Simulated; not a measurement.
# Dy4InGe4Ni2, a composed functional: a self-consistent calculation at fixed positions

Program: an electronic-structure code (development build), plane waves with its own PAW datasets. The cell matches entry 4332548 of the Crystallography Open Database, at 1.001 times its volume per atom.

## Input

Lengths are in Å, energies in eV and positions fractional. Keys for the starting density, mixing and convergence are left out.

```yaml
crystal:
  lattice:
    - [0.0, 4.223345, 0.0]
    - [7.711725, -2.111672, 0.0]
    - [2.238031, 0.0, -6.654398]
  atoms:
    - { symbol: Dy, position: [0.40878, 0.81756, 0.38929] }
    - { symbol: Dy, position: [0.59122, 0.18244, 0.61071] }
    - { symbol: Dy, position: [0.3448, 0.6896, 0.93761] }
    - { symbol: Dy, position: [0.6552, 0.3104, 0.06239] }
    - { symbol: In, position: [0.0, 0.0, 0.0] }
    - { symbol: Ge, position: [0.2033, 0.4066, 0.72985] }
    - { symbol: Ge, position: [0.7967, 0.5934, 0.27015] }
    - { symbol: Ge, position: [0.06439, 0.12878, 0.33834] }
    - { symbol: Ge, position: [0.93561, 0.87122, 0.66166] }
    - { symbol: Ni, position: [0.21682, 0.43364, 0.3568] }
    - { symbol: Ni, position: [0.78318, 0.56636, 0.6432] }
kpoints:
  mp_grid: { grid: [5, 3, 3], shift: [0.5, 0.5, 0.5] }
magnetization:
  spin_polarized: false
scf:
  occupations: { method: gaussian, width: 0.1709 }
  lower_state_search: "off"
hamiltonian:
  pseudopotentials: { kind: paw }
  xc: { exchange: { b88: 0.11, rpbe: 0.89 }, correlation: pbe }
basis:
  ecutwfc: 420
```

## Result

- Free energy: -76969.9372 eV per cell, -6997.2670 eV per atom (its zero depends on the PAW datasets)
- Energy extrapolated to zero smearing: -76969.0200 eV per cell
- Valence electrons: 185
- k-points at the start of the run: 23
- Spin: not polarised

Electrons near each atom are the smooth valence density's integral over a sphere (radii in Å: Dy 1.40, In 1.40, Ge 1.40, Ni 1.38). The spheres may overlap, only waves up to 11 Å⁻¹ are summed, and the values aren't ionic charges.

| Atom | Electrons |
|---|---|
| Dy 1 | 17.96 |
| Dy 2 | 17.96 |
| Dy 3 | 17.95 |
| Dy 4 | 17.95 |
| In 5 | 11.50 |
| Ge 6 | 13.15 |
| Ge 7 | 13.15 |
| Ge 8 | 13.23 |
| Ge 9 | 13.23 |
| Ni 10 | 17.78 |
| Ni 11 | 17.78 |

Long-wave Fourier components of the smooth valence density, as its integral over the cell times exp(-iG·r), in electrons:

| h k l | d, Å | Re | Im |
|---|---|---|---|
| 0 1 0 | 7.309 | -21.8 | 0.00 |
| 0 0 1 | 6.654 | -20.8 | 0.00 |
| 0 1 1 | 5.956 | -3.66 | 0.00 |
| 0 1 -1 | 4.287 | 5.35 | 0.00 |
| 1 0 0 | 4.057 | 0.41 | 0.00 |
| 1 -1 0 | 4.057 | 0.41 | 0.00 |
| 0 2 1 | 3.747 | -8.16 | 0.00 |
| 0 2 0 | 3.655 | -3.78 | 0.00 |
| 1 0 1 | 3.609 | -12.9 | 0.00 |
| 1 -1 -1 | 3.609 | -12.9 | 0.00 |
| 0 1 2 | 3.474 | -1.26 | 0.00 |
| 1 -1 1 | 3.336 | 7.45 | 0.00 |
| 1 0 -1 | 3.336 | 7.46 | 0.00 |
| 0 0 2 | 3.327 | -3.28 | 0.00 |

This state isn't known to be the ground state.
